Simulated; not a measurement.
# B2Cu4F6, a composed functional: a self-consistent calculation at fixed positions

Program: an electronic-structure code (development build), plane waves with its own PAW datasets. The cell is a known structure type with other elements put in, at an estimated volume. It was generated, and needn't be a real material.

## Input

Lengths are in Å, energies in eV and positions fractional. Keys for the starting density, mixing and convergence are left out.

```yaml
crystal:
  lattice:
    - [4.01210485, 0.0, 0.0]
    - [0.0, 9.37829516, 0.0]
    - [0.0, 0.0, 3.19965337]
  atoms:
    - { symbol: B, position: [0.25, 0.25, 0.369] }
    - { symbol: B, position: [0.75, 0.75, 0.631] }
    - { symbol: Cu, position: [0.75, 0.086, 0.82] }
    - { symbol: Cu, position: [0.75, 0.414, 0.82] }
    - { symbol: Cu, position: [0.25, 0.914, 0.18] }
    - { symbol: Cu, position: [0.25, 0.586, 0.18] }
    - { symbol: F, position: [0.75, 0.25, 0.453] }
    - { symbol: F, position: [0.25, 0.75, 0.547] }
    - { symbol: F, position: [0.25, 0.094, 0.869] }
    - { symbol: F, position: [0.25, 0.406, 0.869] }
    - { symbol: F, position: [0.75, 0.906, 0.131] }
    - { symbol: F, position: [0.75, 0.594, 0.131] }
kpoints:
  mp_grid: { grid: [5, 2, 6], shift: [0.5, 0.5, 0.5] }
magnetization:
  spin_polarized: false
scf:
  occupations: { method: fermi_dirac }
  lower_state_search: "off"
hamiltonian:
  pseudopotentials: { kind: paw }
  xc:
    exchange: { pbe: { weight: 1.0, kappa: 0.896, mu: 0.2131 } }
    correlation: pbesol
total_charge: -2
basis:
  ecutwfc: 420
```

## Result

- Free energy: -31645.9950 eV per cell, -2637.1662 eV per atom (its zero depends on the PAW datasets)
- Energy extrapolated to zero smearing: -31645.9056 eV per cell
- Valence electrons: 126
- k-points at the start of the run: 9
- Spin: not polarised

Electrons near each atom are the smooth valence density's integral over a sphere (radii in Å: B 1.15, Cu 1.40, F 0.96). The spheres may overlap, only waves up to 11 Å⁻¹ are summed, and the values aren't ionic charges.

| Atom | Electrons |
|---|---|
| B 1 | 2.34 |
| B 2 | 2.34 |
| Cu 3 | 19.05 |
| Cu 4 | 19.05 |
| Cu 5 | 19.05 |
| Cu 6 | 19.05 |
| F 7 | 6.80 |
| F 8 | 6.80 |
| F 9 | 6.79 |
| F 10 | 6.79 |
| F 11 | 6.79 |
| F 12 | 6.79 |

Long-wave Fourier components of the smooth valence density, as its integral over the cell times exp(-iG·r), in electrons:

| h k l | d, Å | Re | Im |
|---|---|---|---|
| 0 2 0 | 4.689 | 24.6 | 0.00 |
| 1 1 0 | 3.689 | 27.7 | 0.00 |
| 1 -1 0 | 3.689 | -27.7 | 0.00 |
| 0 0 1 | 3.200 | 28.1 | 0.00 |
| 0 1 1 | 3.028 | 31.0 | 0.00 |
| 0 1 -1 | 3.028 | -31.0 | 0.00 |
| 0 2 1 | 2.643 | 27.1 | 0.00 |
| 0 2 -1 | 2.643 | 27.1 | 0.00 |
| 1 0 1 | 2.502 | -32.7 | 0.00 |
| 1 0 -1 | 2.502 | 32.7 | 0.00 |
| 1 3 0 | 2.466 | 26.2 | 0.00 |
| 1 -3 0 | 2.466 | -26.2 | 0.00 |
| 1 1 1 | 2.417 | -3.60 | 0.00 |
| 1 1 -1 | 2.417 | -3.60 | 0.00 |

This state isn't known to be the ground state.
